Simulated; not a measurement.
# I6S2Pt, r2SCAN: a self-consistent calculation at fixed positions

Program: an electronic-structure code (development build), plane waves with its own PAW datasets. The cell is a known structure type with other elements put in, then strained and with its atoms displaced. It was generated, and needn't be a real material.

## Input

Lengths are in Å, energies in eV and positions fractional. Keys for the starting density, mixing and convergence are left out.

```yaml
crystal:
  lattice:
    - [4.840034, -0.049655, -0.044723]
    - [-0.675671, 7.632665, 0.084465]
    - [-1.341583, -2.251242, 8.958706]
  atoms:
    - { symbol: I, position: [0.219374, 0.176306, 0.431165] }
    - { symbol: I, position: [0.718183, 0.806384, 0.528218] }
    - { symbol: S, position: [0.343681, 0.234818, 0.195023] }
    - { symbol: S, position: [0.675942, 0.794133, 0.762935] }
    - { symbol: I, position: [0.323334, 0.168459, 0.820108] }
    - { symbol: I, position: [0.719324, 0.849386, 0.133001] }
    - { symbol: Pt, position: [0.041652, 0.029861, 0.007822] }
    - { symbol: I, position: [0.012469, 0.484322, 0.205518] }
    - { symbol: I, position: [0.879056, 0.518741, 0.788765] }
kpoints:
  mp_grid: { grid: [4, 3, 2], shift: [0.0, 0.0, 0.0] }
magnetization:
  spin_polarized: false
scf:
  occupations: { method: fermi_dirac }
  lower_state_search: "off"
hamiltonian:
  pseudopotentials: { kind: paw }
  xc: r2scan
basis:
  ecutwfc: 500
```

## Result

- Free energy: -59515.3630 eV per cell, -6612.8181 eV per atom (its zero depends on the PAW datasets)
- Energy extrapolated to zero smearing: -59515.3585 eV per cell
- Valence electrons: 132
- k-points at the start of the run: 14
- Spin: not polarised

Electrons near each atom are the smooth valence density's integral over a sphere (radii in Å: I 1.40, S 1.32, Pt 1.40). The spheres may overlap, only waves up to 11 Å⁻¹ are summed, and the values aren't ionic charges.

| Atom | Electrons |
|---|---|
| I 1 | 15.02 |
| I 2 | 15.14 |
| S 3 | 5.22 |
| S 4 | 5.32 |
| I 5 | 15.04 |
| I 6 | 15.09 |
| Pt 7 | 16.94 |
| I 8 | 14.98 |
| I 9 | 15.03 |

Long-wave Fourier components of the smooth valence density, as its integral over the cell times exp(-iG·r), in electrons:

| h k l | d, Å | Re | Im |
|---|---|---|---|
| 0 0 1 | 8.969 | 14.8 | -1.61 |
| 0 1 0 | 7.411 | 16.2 | -3.22 |
| 0 1 -1 | 6.516 | 6.02 | -1.52 |
| 0 1 1 | 5.148 | 6.22 | -4.68 |
| 1 0 0 | 4.741 | 24.3 | 5.70 |
| 1 0 -1 | 4.535 | 18.9 | 8.85 |
| 0 0 2 | 4.484 | -4.29 | -1.57 |
| 0 1 -2 | 4.313 | 10.0 | 6.73 |
| 1 -1 0 | 4.266 | 37.6 | -6.40 |
| 1 0 1 | 3.916 | 10.3 | -8.06 |
| 1 -1 -1 | 3.887 | -23.0 | -5.20 |
| 1 1 -1 | 3.850 | 3.08 | 0.74 |
| 1 -1 1 | 3.818 | 16.5 | -4.45 |
| 1 1 0 | 3.768 | -59.7 | -13.0 |

This state isn't known to be the ground state.
